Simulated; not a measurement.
# Sn2O4, PBE: a self-consistent calculation at fixed positions

Program: an electronic-structure code (development build), plane waves with its own PAW datasets. The cell is a known structure type with other elements put in, at an estimated volume. It was generated, and needn't be a real material.

## Input

Lengths are in Å, energies in eV and positions fractional. Keys for the starting density, mixing and convergence are left out.

```yaml
crystal:
  lattice:
    - [0.0, 4.376004, 0.0]
    - [4.376004, 0.0, 0.0]
    - [2.188002, 2.188002, -3.64589]
  atoms:
    - { symbol: Sn, position: [0.0, 0.0, 0.0] }
    - { symbol: Sn, position: [0.75, 0.25, 0.5] }
    - { symbol: O, position: [0.375, 0.339, 0.75] }
    - { symbol: O, position: [0.661, 0.125, 0.25] }
    - { symbol: O, position: [0.875, 0.911, 0.75] }
    - { symbol: O, position: [0.089, 0.625, 0.25] }
kpoints:
  mp_grid: { grid: [5, 5, 5], shift: [0.0, 0.0, 0.0] }
magnetization:
  spin_polarized: false
scf:
  occupations: { method: fermi_dirac }
  lower_state_search: "off"
hamiltonian:
  pseudopotentials: { kind: paw }
  xc: pbe
basis:
  ecutwfc: 420
```

## Result

- Free energy: -14303.8407 eV per cell, -2383.9734 eV per atom (its zero depends on the PAW datasets)
- Energy extrapolated to zero smearing: -14303.8407 eV per cell
- Valence electrons: 52
- k-points at the start of the run: 18
- Spin: not polarised

Electrons near each atom are the smooth valence density's integral over a sphere (radii in Å: Sn 1.40, O 0.95). The spheres may overlap, only waves up to 11 Å⁻¹ are summed, and the values aren't ionic charges.

| Atom | Electrons |
|---|---|
| Sn 1 | 15.49 |
| Sn 2 | 15.49 |
| O 3 | 6.16 |
| O 4 | 6.16 |
| O 5 | 6.16 |
| O 6 | 6.16 |

Long-wave Fourier components of the smooth valence density, as its integral over the cell times exp(-iG·r), in electrons:

| h k l | d, Å | Re | Im |
|---|---|---|---|
| 0 1 0 | 3.752 | 11.0 | -11.0 |
| 0 1 1 | 3.752 | 11.0 | 11.0 |
| 1 0 0 | 3.752 | 11.0 | 11.0 |
| 1 0 1 | 3.752 | 11.0 | -11.0 |
| 1 1 0 | 2.359 | 13.1 | 14.9 |
| 1 1 2 | 2.359 | 13.1 | -14.9 |
| 1 -1 1 | 2.359 | 13.1 | 14.9 |
| 1 -1 -1 | 2.359 | 13.1 | -14.9 |
| 0 2 1 | 2.188 | -1.20 | 0.00 |
| 2 0 1 | 2.188 | -1.20 | 0.00 |
| 0 1 2 | 2.125 | 4.64 | -4.64 |
| 0 1 -1 | 2.125 | 4.64 | 4.64 |
| 1 0 2 | 2.125 | 4.64 | 4.64 |
| 1 0 -1 | 2.125 | 4.64 | -4.64 |

This state isn't known to be the ground state.
